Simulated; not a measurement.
# Bi2O2I2S, PBE with spin-orbit coupling: a self-consistent calculation at fixed positions

Program: an electronic-structure code (development build), plane waves with its own PAW datasets. The cell is a crystal's, with a point defect. It was generated, and needn't be a real material.

## Input

Lengths are in Å, energies in eV and positions fractional. Keys for the starting density, mixing and convergence are left out.

```yaml
crystal:
  lattice:
    - [4.318673, -0.081188, -0.049831]
    - [-0.081188, 4.153463, 0.137567]
    - [-0.114155, 0.315145, 9.850626]
  atoms:
    - { symbol: Bi, position: [0.967219, 0.501488, 0.136868] }
    - { symbol: Bi, position: [0.529283, 0.998991, 0.872913] }
    - { symbol: O, position: [0.984671, 0.991683, 0.002934] }
    - { symbol: O, position: [0.475861, 0.48257, 0.992896] }
    - { symbol: I, position: [0.974238, 0.510482, 0.663248] }
    - { symbol: I, position: [0.505049, 0.991013, 0.332115] }
    - { symbol: S, position: [0.998837, 0.923087, 0.45697] }
kpoints:
  mp_grid: { grid: [4, 4, 2], shift: [0.5, 0.5, 0.5] }
magnetization:
  noncollinear: true
  spin_orbit: true
scf:
  occupations: { method: fermi_dirac }
hamiltonian:
  pseudopotentials: { kind: paw_fr }
  xc: pbe
total_charge: 2
basis:
  ecutwfc: 420
```

## Result

- Free energy: -41958.6625 eV per cell, -5994.0946 eV per atom (its zero depends on the PAW datasets)
- Energy extrapolated to zero smearing: -41958.6414 eV per cell
- Valence electrons: 80
- k-points at the start of the run: 16
- Spin: spinor wavefunctions, with every site's spin moment under 0.01 μB

Electrons near each atom are the smooth valence density's integral over a sphere (radii in Å: Bi 1.40, O 0.95, I 1.40, S 1.32). The spheres may overlap, only waves up to 11 Å⁻¹ are summed, and the values aren't ionic charges.

| Atom | Electrons |
|---|---|
| Bi 1 | 12.40 |
| Bi 2 | 12.42 |
| O 3 | 5.46 |
| O 4 | 5.44 |
| I 5 | 14.87 |
| I 6 | 14.95 |
| S 7 | 5.09 |

Long-wave Fourier components of the smooth valence density, as its integral over the cell times exp(-iG·r), in electrons:

| h k l | d, Å | Re | Im |
|---|---|---|---|
| 0 0 1 | 9.833 | 8.91 | -2.05 |
| 0 0 2 | 4.917 | -0.68 | 2.15 |
| 1 0 0 | 4.316 | 3.76 | 6.24 |
| 0 1 0 | 4.145 | 3.19 | 3.12 |
| 1 0 -1 | 3.983 | -3.14 | -4.29 |
| 1 0 1 | 3.921 | -5.15 | 6.36 |
| 0 1 1 | 3.911 | -1.77 | -9.99 |
| 0 1 -1 | 3.734 | -2.41 | 5.02 |
| 1 0 -2 | 3.278 | 0.64 | 32.8 |
| 0 0 3 | 3.278 | 15.5 | 0.44 |
| 0 1 2 | 3.275 | 2.11 | 36.4 |
| 1 0 2 | 3.210 | 3.58 | -35.3 |
| 0 1 -2 | 3.073 | 3.03 | -34.3 |
| 1 -1 0 | 3.047 | -24.3 | -2.40 |

This state isn't known to be the ground state.
